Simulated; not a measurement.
# Mo2Zn2O8, r2SCAN: a self-consistent calculation at fixed positions

Program: an electronic-structure code (development build), plane waves with its own PAW datasets. The cell is strained, with displaced atoms. It was generated, and needn't be a real material.

## Input

Lengths are in Å, energies in eV and positions fractional. Keys for the starting density, mixing and convergence are left out.

```yaml
crystal:
  lattice:
    - [4.605313, 0.105107, 0.063258]
    - [0.128374, 5.749921, -0.150097]
    - [0.039867, -0.128665, 4.784729]
  atoms:
    - { symbol: Mo, position: [0.992994, 0.806104, 0.261384] }
    - { symbol: Mo, position: [0.992553, 0.212406, 0.784247] }
    - { symbol: Zn, position: [0.506969, 0.68577, 0.711015] }
    - { symbol: Zn, position: [0.458774, 0.263494, 0.208097] }
    - { symbol: O, position: [0.257105, 0.603827, 0.404329] }
    - { symbol: O, position: [0.742077, 0.622344, 0.108969] }
    - { symbol: O, position: [0.690304, 0.364872, 0.567564] }
    - { symbol: O, position: [0.268517, 0.378125, 0.909122] }
    - { symbol: O, position: [0.788162, 0.873057, 0.60163] }
    - { symbol: O, position: [0.209676, 0.885114, 0.948233] }
    - { symbol: O, position: [0.178162, 0.092011, 0.432054] }
    - { symbol: O, position: [0.816366, 0.123223, 0.066309] }
kpoints:
  mp_grid: { grid: [4, 3, 4], shift: [0.5, 0.5, 0.5] }
magnetization:
  spin_polarized: false
scf:
  occupations: { method: fermi_dirac }
  lower_state_search: "off"
hamiltonian:
  pseudopotentials: { kind: paw }
  xc: r2scan
basis:
  ecutwfc: 500
```

## Result

- Free energy: -21135.5369 eV per cell, -1761.2947 eV per atom (its zero depends on the PAW datasets)
- Energy extrapolated to zero smearing: -21135.5369 eV per cell
- Valence electrons: 100
- k-points at the start of the run: 24
- Spin: not polarised

Electrons near each atom are the smooth valence density's integral over a sphere (radii in Å: Mo 1.40, Zn 1.40, O 0.95). The spheres may overlap, only waves up to 11 Å⁻¹ are summed, and the values aren't ionic charges.

| Atom | Electrons |
|---|---|
| Mo 1 | 14.07 |
| Mo 2 | 14.13 |
| Zn 3 | 11.98 |
| Zn 4 | 11.96 |
| O 5 | 5.78 |
| O 6 | 5.78 |
| O 7 | 5.69 |
| O 8 | 5.89 |
| O 9 | 5.83 |
| O 10 | 5.79 |
| O 11 | 5.82 |
| O 12 | 5.99 |

Long-wave Fourier components of the smooth valence density, as the integral over the cell of the density times exp(-iG·r), in electrons:

| h k l | d, Å | Re | Im |
|---|---|---|---|
| 0 1 0 | 5.739 | 2.12 | -1.16 |
| 0 0 1 | 4.779 | 1.65 | -0.94 |
| 1 0 0 | 4.601 | 4.92 | -1.43 |
| 0 1 -1 | 3.773 | 0.17 | -4.24 |
| 1 1 0 | 3.673 | 13.8 | 1.00 |
| 0 1 1 | 3.579 | 2.66 | -8.84 |
| 1 -1 0 | 3.512 | 18.6 | -0.32 |
| 1 0 1 | 3.355 | -0.61 | -3.18 |
| 1 0 -1 | 3.276 | 5.14 | 0.57 |
| 1 1 -1 | 2.934 | -26.8 | -1.78 |
| 1 -1 1 | 2.902 | -27.9 | -0.47 |
| 1 1 1 | 2.891 | 22.9 | 3.97 |
| 0 2 0 | 2.870 | -22.5 | -2.73 |
| 1 -1 -1 | 2.763 | 25.8 | -1.37 |

This state isn't known to be the ground state.
